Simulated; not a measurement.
# O8Ta2Si2, PBE: a self-consistent calculation at fixed positions

Program: an electronic-structure code (development build), plane waves with its own PAW datasets. The cell is a known structure type with other elements put in, then strained and with its atoms displaced. It was generated, and needn't be a real material.

## Input

Lengths are in Å, energies in eV and positions fractional. Keys for the starting density, mixing and convergence are left out.

```yaml
crystal:
  lattice:
    - [-3.013371, 3.269902, 2.874648]
    - [3.00682, -3.205429, 2.794213]
    - [3.028289, 3.220348, -2.801631]
  atoms:
    - { symbol: O, position: [0.508499, 0.322303, 0.178233] }
    - { symbol: O, position: [0.075898, 0.391126, 0.329149] }
    - { symbol: O, position: [0.183645, 0.328829, 0.858105] }
    - { symbol: O, position: [0.084068, 0.755693, 0.654927] }
    - { symbol: O, position: [0.286599, 0.949651, 0.333851] }
    - { symbol: O, position: [0.658761, 0.473663, 0.787634] }
    - { symbol: O, position: [0.595557, 0.938395, 0.667082] }
    - { symbol: O, position: [0.709255, 0.878452, 0.19952] }
    - { symbol: Ta, position: [0.995692, 0.001935, 0.995008] }
    - { symbol: Ta, position: [0.761719, 0.26152, 0.499251] }
    - { symbol: Si, position: [0.532003, 0.519697, 0.021044] }
    - { symbol: Si, position: [0.244593, 0.749173, 0.482293] }
kpoints:
  mp_grid: { grid: [4, 4, 4], shift: [0.5, 0.5, 0.0] }
magnetization:
  spin_polarized: false
scf:
  occupations: { method: fermi_dirac }
  lower_state_search: "off"
hamiltonian:
  pseudopotentials: { kind: paw }
  xc: pbe
basis:
  ecutwfc: 420
```

## Result

- Free energy: -25678.1067 eV per cell, -2139.8422 eV per atom (its zero depends on the PAW datasets)
- Energy extrapolated to zero smearing: -25678.0223 eV per cell
- Valence electrons: 82
- k-points at the start of the run: 32
- Spin: not polarised

Electrons near each atom are the smooth valence density's integral over a sphere (radii in Å: O 0.95, Ta 1.40, Si 1.40). The spheres may overlap, only waves up to 11 Å⁻¹ are summed, and the values aren't ionic charges.

| Atom | Electrons |
|---|---|
| O 1 | 6.02 |
| O 2 | 6.13 |
| O 3 | 6.02 |
| O 4 | 6.17 |
| O 5 | 6.05 |
| O 6 | 6.08 |
| O 7 | 6.00 |
| O 8 | 6.13 |
| Ta 9 | 11.67 |
| Ta 10 | 12.04 |
| Si 11 | 9.93 |
| Si 12 | 10.89 |

Long-wave Fourier components of the smooth valence density, as its integral over the cell times exp(-iG·r), in electrons:

| h k l | d, Å | Re | Im |
|---|---|---|---|
| 0 0 1 | 4.430 | -2.31 | -1.00 |
| 1 -1 0 | 4.409 | -0.33 | -0.72 |
| 1 0 0 | 4.317 | 4.03 | 5.20 |
| 0 1 -1 | 4.222 | 5.58 | 4.02 |
| 1 0 -1 | 4.136 | 4.64 | -5.02 |
| 0 1 0 | 4.126 | 5.99 | -7.64 |
| 1 -1 1 | 3.244 | 26.5 | 1.42 |
| 1 -1 -1 | 3.018 | 21.5 | 1.13 |
| 1 1 -1 | 2.834 | 0.43 | -0.05 |
| 1 0 1 | 2.575 | -0.68 | -0.12 |
| 2 -1 0 | 2.569 | -1.02 | 3.76 |
| 0 1 -2 | 2.537 | -3.80 | 1.42 |
| 1 -2 1 | 2.526 | -2.57 | -1.76 |
| 0 1 1 | 2.475 | -2.29 | -4.35 |

This state isn't known to be the ground state.
